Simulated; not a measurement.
# CoN, LDA +U with spin-orbit coupling: a self-consistent calculation at fixed positions

Program: an electronic-structure code (development build), plane waves with its own PAW datasets. The cell is a known structure type with other elements put in, at an estimated volume. It was generated, and needn't be a real material.

## Input

Lengths are in Å, energies in eV and positions fractional. Keys for the starting density, mixing and convergence are left out.

```yaml
crystal:
  lattice:
    - [0.0, 2.04084298, 2.04084298]
    - [2.04084298, 0.0, 2.04084298]
    - [2.04084298, 2.04084298, 0.0]
  atoms:
    - { symbol: Co, position: [0.0, 0.0, 0.0] }
    - { symbol: "N", position: [0.5, 0.5, 0.5] }
kpoints:
  mp_grid: { grid: [8, 8, 8], shift: [0.0, 0.0, 0.0] }
magnetization:
  noncollinear: true
  spin_orbit: true
scf:
  occupations: { method: fermi_dirac }
hamiltonian:
  pseudopotentials: { kind: paw_fr }
  xc: lda
  hubbard:
    projectors: all-electron-ortho-atomic
    sites: [{ species: Co, l: d, u_eff: 6.91 }]
basis:
  ecutwfc: 420
```

## Result

- Free energy: -5432.0910 eV per cell, -2716.0455 eV per atom (its zero depends on the PAW datasets)
- Energy extrapolated to zero smearing: -5432.0840 eV per cell
- Valence electrons: 22
- k-points at the start of the run: 29
- Spin: spinor wavefunctions, with every site's spin moment under 0.01 μB

Electrons near each atom are the smooth valence density's integral over a sphere (radii in Å: Co 1.39, N 1.02). The spheres may overlap, only waves up to 11 Å⁻¹ are summed, and the values aren't ionic charges.

| Atom | Electrons |
|---|---|
| Co 1 | 17.29 |
| N 2 | 4.90 |

Eigenvalues of the Hubbard occupation matrices (spin and orbital together):

- Co 1 3d: 0.39 0.39 0.39 0.39 0.99 0.99 0.99 0.99 0.99 0.99

Long-wave Fourier components of the smooth valence density, as its integral over the cell times exp(-iG·r), in electrons:

| h k l | d, Å | Re | Im |
|---|---|---|---|
| 0 0 1 | 2.357 | 8.25 | 0.00 |
| 0 1 0 | 2.357 | 8.25 | 0.00 |
| 1 0 0 | 2.357 | 8.25 | 0.00 |
| 1 1 1 | 2.357 | 8.25 | 0.00 |
| 0 1 1 | 2.041 | 11.8 | 0.00 |
| 1 0 1 | 2.041 | 11.8 | 0.00 |
| 1 1 0 | 2.041 | 11.8 | 0.00 |
| 0 1 -1 | 1.443 | 7.64 | 0.00 |
| 1 0 -1 | 1.443 | 7.64 | 0.00 |
| 1 1 2 | 1.443 | 7.64 | 0.00 |
| 1 -1 0 | 1.443 | 7.64 | 0.00 |
| 1 2 1 | 1.443 | 7.64 | 0.00 |
| 2 1 1 | 1.443 | 7.64 | 0.00 |
| 0 1 2 | 1.231 | 4.76 | 0.00 |

A later search on this cell and these settings reached a lower state, so the state above isn't the ground state.
